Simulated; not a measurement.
# AgBiSe2, r2SCAN: a self-consistent calculation at fixed positions

Program: an electronic-structure code (development build), plane waves with its own PAW datasets. The cell is strained, with displaced atoms. It was generated, and needn't be a real material.

## Input

Lengths are in Å, energies in eV and positions fractional. Keys for the starting density, mixing and convergence are left out.

```yaml
crystal:
  lattice:
    - [1.152936, -4.030562, -0.084088]
    - [0.048878, 2.149739, -3.526339]
    - [5.77099, 4.144977, 0.057665]
  atoms:
    - { symbol: Ag, position: [0.99646, 0.994416, 0.977091] }
    - { symbol: Bi, position: [0.515518, 0.495599, 0.491464] }
    - { symbol: Se, position: [0.290634, 0.768612, 0.77689] }
    - { symbol: Se, position: [0.744029, 0.285367, 0.209937] }
kpoints:
  mp_grid: { grid: [5, 5, 3], shift: [0.5, 0.5, 0.5] }
magnetization:
  spin_polarized: false
scf:
  occupations: { method: fermi_dirac, width: 0.0879 }
  lower_state_search: "off"
hamiltonian:
  pseudopotentials: { kind: paw }
  xc: r2scan
basis:
  ecutwfc: 500
```

## Result

- Free energy: -30972.3458 eV per cell, -7743.0865 eV per atom (its zero depends on the PAW datasets)
- Energy extrapolated to zero smearing: -30972.3451 eV per cell
- Valence electrons: 66
- k-points at the start of the run: 38
- Spin: not polarised

Electrons near each atom are the smooth valence density's integral over a sphere (radii in Å: Ag 1.40, Bi 1.40, Se 1.40). The spheres may overlap, only waves up to 11 Å⁻¹ are summed, and the values aren't ionic charges.

| Atom | Electrons |
|---|---|
| Ag 1 | 17.98 |
| Bi 2 | 12.58 |
| Se 3 | 15.01 |
| Se 4 | 14.96 |

Long-wave Fourier components of the smooth valence density, as the integral over the cell of the density times exp(-iG·r), in electrons:

| h k l | d, Å | Re | Im |
|---|---|---|---|
| 0 0 1 | 6.585 | 10.5 | 2.05 |
| 1 0 0 | 3.582 | 1.45 | 1.59 |
| 0 1 0 | 3.568 | 3.66 | 0.48 |
| 1 -1 -1 | 3.545 | 4.61 | -0.59 |
| 1 0 -1 | 3.499 | -0.78 | 0.51 |
| 0 1 1 | 3.395 | -0.71 | 6.13 |
| 1 -1 0 | 3.320 | -0.56 | -2.63 |
| 0 0 2 | 3.293 | 0.39 | 3.00 |
| 1 -1 -2 | 2.955 | 40.5 | -5.95 |
| 0 1 -1 | 2.930 | 40.2 | -5.89 |
| 1 0 1 | 2.882 | 39.5 | 0.37 |
| 1 0 -2 | 2.758 | -0.93 | -0.62 |
| 0 1 2 | 2.663 | -2.97 | 3.38 |
| 1 -1 1 | 2.599 | -3.16 | 1.15 |

This state isn't known to be the ground state.
